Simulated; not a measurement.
# K2Cu2Yb2S6, a composed functional: a self-consistent calculation at fixed positions

Program: an electronic-structure code (development build), plane waves with its own PAW datasets. The cell is a known structure type with other elements put in, at an estimated volume. It was generated, and needn't be a real material.

## Input

Lengths are in Å, energies in eV and positions fractional. Keys for the starting density, mixing and convergence are left out.

```yaml
crystal:
  lattice:
    - [3.727617, 0.0, 0.0]
    - [1.863809, -7.025511, 0.0]
    - [0.0, 0.0, -9.793896]
  atoms:
    - { symbol: K, position: [0.7447, 0.5106, 0.75] }
    - { symbol: K, position: [0.2553, 0.4894, 0.25] }
    - { symbol: Cu, position: [0.4613, 0.0774, 0.75] }
    - { symbol: Cu, position: [0.5387, 0.9226, 0.25] }
    - { symbol: Yb, position: [0.0, 0.0, 0.0] }
    - { symbol: Yb, position: [0.0, 0.0, 0.5] }
    - { symbol: S, position: [0.063, 0.874, 0.75] }
    - { symbol: S, position: [0.937, 0.126, 0.25] }
    - { symbol: S, position: [0.378, 0.244, 0.9515] }
    - { symbol: S, position: [0.622, 0.756, 0.4515] }
    - { symbol: S, position: [0.622, 0.756, 0.0485] }
    - { symbol: S, position: [0.378, 0.244, 0.5485] }
kpoints:
  mp_grid: { grid: [5, 3, 2], shift: [0.5, 0.5, 0.5] }
magnetization:
  spin_polarized: false
scf:
  occupations: { method: cold, width: 0.0325 }
  lower_state_search: standard
hamiltonian:
  pseudopotentials: { kind: paw }
  xc: { exchange: r2scan, correlation: pbesol }
basis:
  ecutwfc: 500
```

## Result

- Free energy: -49465.5333 eV per cell, -4122.1278 eV per atom (its zero depends on the PAW datasets)
- Energy extrapolated to zero smearing: -49465.5334 eV per cell
- Valence electrons: 140
- k-points at the start of the run: 8
- Spin: not polarised

Electrons near each atom are the smooth valence density's integral over a sphere (radii in Å: K 1.40, Cu 1.40, Yb 1.40, S 1.32). The spheres may overlap, only waves up to 11 Å⁻¹ are summed, and the values aren't ionic charges.

| Atom | Electrons |
|---|---|
| K 1 | 7.83 |
| K 2 | 7.83 |
| Cu 3 | 18.79 |
| Cu 4 | 18.79 |
| Yb 5 | 22.26 |
| Yb 6 | 22.26 |
| S 7 | 5.49 |
| S 8 | 5.49 |
| S 9 | 5.45 |
| S 10 | 5.45 |
| S 11 | 5.45 |
| S 12 | 5.45 |

Long-wave Fourier components of the smooth valence density, as the integral over the cell of the density times exp(-iG·r), in electrons:

| h k l | d, Å | Re | Im |
|---|---|---|---|
| 0 1 0 | 7.026 | 68.1 | 0.00 |
| 0 1 1 | 5.709 | 14.3 | 0.00 |
| 0 1 -1 | 5.709 | -14.3 | 0.00 |
| 0 0 2 | 4.897 | -1.29 | 0.00 |
| 0 1 2 | 4.017 | 16.7 | 0.00 |
| 0 1 -2 | 4.017 | 16.7 | 0.00 |
| 1 0 0 | 3.603 | 1.70 | 0.00 |
| 1 1 0 | 3.603 | 1.70 | 0.00 |
| 0 2 0 | 3.513 | 50.9 | 0.00 |
| 1 0 1 | 3.381 | 1.37 | 0.00 |
| 1 0 -1 | 3.381 | -1.37 | 0.00 |
| 1 1 1 | 3.381 | -1.37 | 0.00 |
| 1 1 -1 | 3.381 | 1.37 | 0.00 |
| 0 2 1 | 3.307 | 20.6 | 0.00 |

This state isn't known to be the ground state.
